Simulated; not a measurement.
# Fe2, a composed functional: a self-consistent calculation at fixed positions

Program: an electronic-structure code (development build), plane waves with its own PAW datasets. The system is an isolated atom, molecule or cluster in a periodic box.

## Input

Lengths are in Å, energies in eV and positions fractional. Keys for the starting density, mixing and convergence are left out.

```yaml
crystal:
  lattice:
    - [8.77803, 0.0, 0.0]
    - [0.0, 10.345745, 0.0]
    - [0.0, 0.0, 10.434436]
  atoms:
    - { symbol: Fe, position: [0.433035452, 0.632535753, 0.371692161], spin: 4.0 }
    - { symbol: Fe, position: [0.566964548, 0.367464247, 0.628307839], spin: 4.0 }
kpoints:
  mp_grid: { grid: [1, 1, 1], shift: [0.0, 0.0, 0.0] }
magnetization:
  spin_polarized: true
scf:
  occupations: { method: fermi_dirac, width: 0.091 }
hamiltonian:
  pseudopotentials: { kind: paw }
  xc: { exchange: r2scan, correlation: pbe }
basis:
  ecutwfc: 500
```

## Result

- Free energy: -8961.2473 eV per cell, -4480.6236 eV per atom (its zero depends on the PAW datasets)
- Energy extrapolated to zero smearing: -8961.1834 eV per cell
- Valence electrons: 32
- k-points at the start of the run: 1
- Spin: collinear
- Total spin moment of the cell: about 8.0 μB

Electrons near each atom are the smooth valence density's integral over a sphere (radii in Å: Fe 1.40). The spheres may overlap, only waves up to 11 Å⁻¹ are summed, and the values aren't ionic charges. The spin moments are the program's own, from other spheres that don't overlap.

| Atom | Electrons | Spin moment, μB |
|---|---|---|
| Fe 1 | 14.70 | 3.90 |
| Fe 2 | 14.70 | 3.90 |

Long-wave Fourier components of the smooth valence density, as its integral over the cell times exp(-iG·r), in electrons:

| h k l | d, Å | Re | Im |
|---|---|---|---|
| 0 0 1 | 10.434 | -21.4 | 0.00 |
| 0 1 0 | 10.346 | -20.8 | 0.00 |
| 1 0 0 | 8.778 | -27.7 | 0.00 |
| 0 1 1 | 7.347 | 29.7 | 0.00 |
| 0 1 -1 | 7.347 | -1.88 | 0.00 |
| 1 0 1 | 6.717 | 9.99 | 0.00 |
| 1 0 -1 | 6.717 | 27.2 | 0.00 |
| 1 1 0 | 6.693 | 26.9 | 0.00 |
| 1 -1 0 | 6.693 | 9.25 | 0.00 |
| 1 1 1 | 5.634 | -26.3 | 0.00 |
| 1 1 -1 | 5.634 | -9.89 | 0.00 |
| 1 -1 1 | 5.634 | 13.2 | 0.00 |
| 1 -1 -1 | 5.634 | -25.6 | 0.00 |
| 0 0 2 | 5.217 | -1.06 | 0.00 |

This state isn't known to be the ground state.
